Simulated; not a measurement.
# S8CuFeAs4, r2SCAN: a self-consistent calculation at fixed positions

Program: an electronic-structure code (development build), plane waves with its own PAW datasets. The cell is a slab in vacuum. It was generated, and needn't be a real material.

## Input

Lengths are in Å, energies in eV and positions fractional. Keys for the starting density, mixing and convergence are left out.

```yaml
crystal:
  lattice:
    - [7.495949, 0.0, 0.0]
    - [3.812983, 6.411908, 0.0]
    - [0.0, 0.0, 17.702501]
  atoms:
    - { symbol: S, position: [0.663362, 0.628638, 0.046076] }
    - { symbol: S, position: [0.211679, 0.655851, 0.044683] }
    - { symbol: S, position: [0.855878, 0.814476, 0.22499] }
    - { symbol: S, position: [0.647791, 0.191564, 0.049347] }
    - { symbol: S, position: [0.356309, 0.339089, 0.207762] }
    - { symbol: S, position: [0.86854, 0.32258, 0.20901] }
    - { symbol: S, position: [0.138945, 0.189281, 0.039376] }
    - { symbol: S, position: [0.356543, 0.808094, 0.214344] }
    - { symbol: Cu, position: [0.836832, 0.824064, 0.085523] }
    - { symbol: Fe, position: [0.228886, 0.155875, 0.169177] }
    - { symbol: As, position: [0.693578, 0.663458, 0.298522] }
    - { symbol: As, position: [0.177139, 0.676048, 0.291942] }
    - { symbol: As, position: [0.527699, 0.516427, 0.127035] }
    - { symbol: As, position: [0.70495, 0.157419, 0.287829] }
kpoints:
  mp_grid: { grid: [3, 3, 1], shift: [0.0, 0.0, 0.0] }
magnetization:
  spin_polarized: false
scf:
  occupations: { method: fermi_dirac }
  lower_state_search: "off"
hamiltonian:
  pseudopotentials: { kind: paw }
  xc: r2scan
basis:
  ecutwfc: 500
```

## Result

- Free energy: -37813.6984 eV per cell, -2700.9785 eV per atom (its zero depends on the PAW datasets)
- Energy extrapolated to zero smearing: -37813.4957 eV per cell
- Valence electrons: 143
- k-points at the start of the run: 5
- Spin: not polarised

Electrons near each atom are the smooth valence density's integral over a sphere (radii in Å: S 1.32, Cu 1.40, Fe 1.40, As 1.40). The spheres may overlap, only waves up to 11 Å⁻¹ are summed, and the values aren't ionic charges.

| Atom | Electrons |
|---|---|
| S 1 | 5.25 |
| S 2 | 5.01 |
| S 3 | 5.26 |
| S 4 | 5.02 |
| S 5 | 5.27 |
| S 6 | 5.12 |
| S 7 | 4.89 |
| S 8 | 5.26 |
| Cu 9 | 18.21 |
| Fe 10 | 15.59 |
| As 11 | 13.69 |
| As 12 | 13.78 |
| As 13 | 14.13 |
| As 14 | 13.70 |

Long-wave Fourier components of the smooth valence density, as its integral over the cell times exp(-iG·r), in electrons:

| h k l | d, Å | Re | Im |
|---|---|---|---|
| 0 0 1 | 17.703 | 50.4 | -106 |
| 0 0 2 | 8.851 | -36.9 | -42.6 |
| 1 1 0 | 6.500 | 3.70 | 10.9 |
| 1 0 0 | 6.443 | -5.46 | 15.6 |
| 0 1 0 | 6.412 | -6.46 | 16.1 |
| 1 1 1 | 6.102 | 3.18 | -1.99 |
| 1 1 -1 | 6.102 | -10.3 | 6.14 |
| 1 0 1 | 6.054 | 8.57 | 8.53 |
| 1 0 -1 | 6.054 | -10.3 | -2.48 |
| 0 1 1 | 6.029 | 10.5 | 7.91 |
| 0 1 -1 | 6.029 | -9.73 | -2.49 |
| 0 0 3 | 5.901 | 4.55 | 1.84 |
| 1 1 2 | 5.239 | -8.08 | 7.31 |
| 1 1 -2 | 5.239 | -1.88 | -4.89 |

This state isn't known to be the ground state.
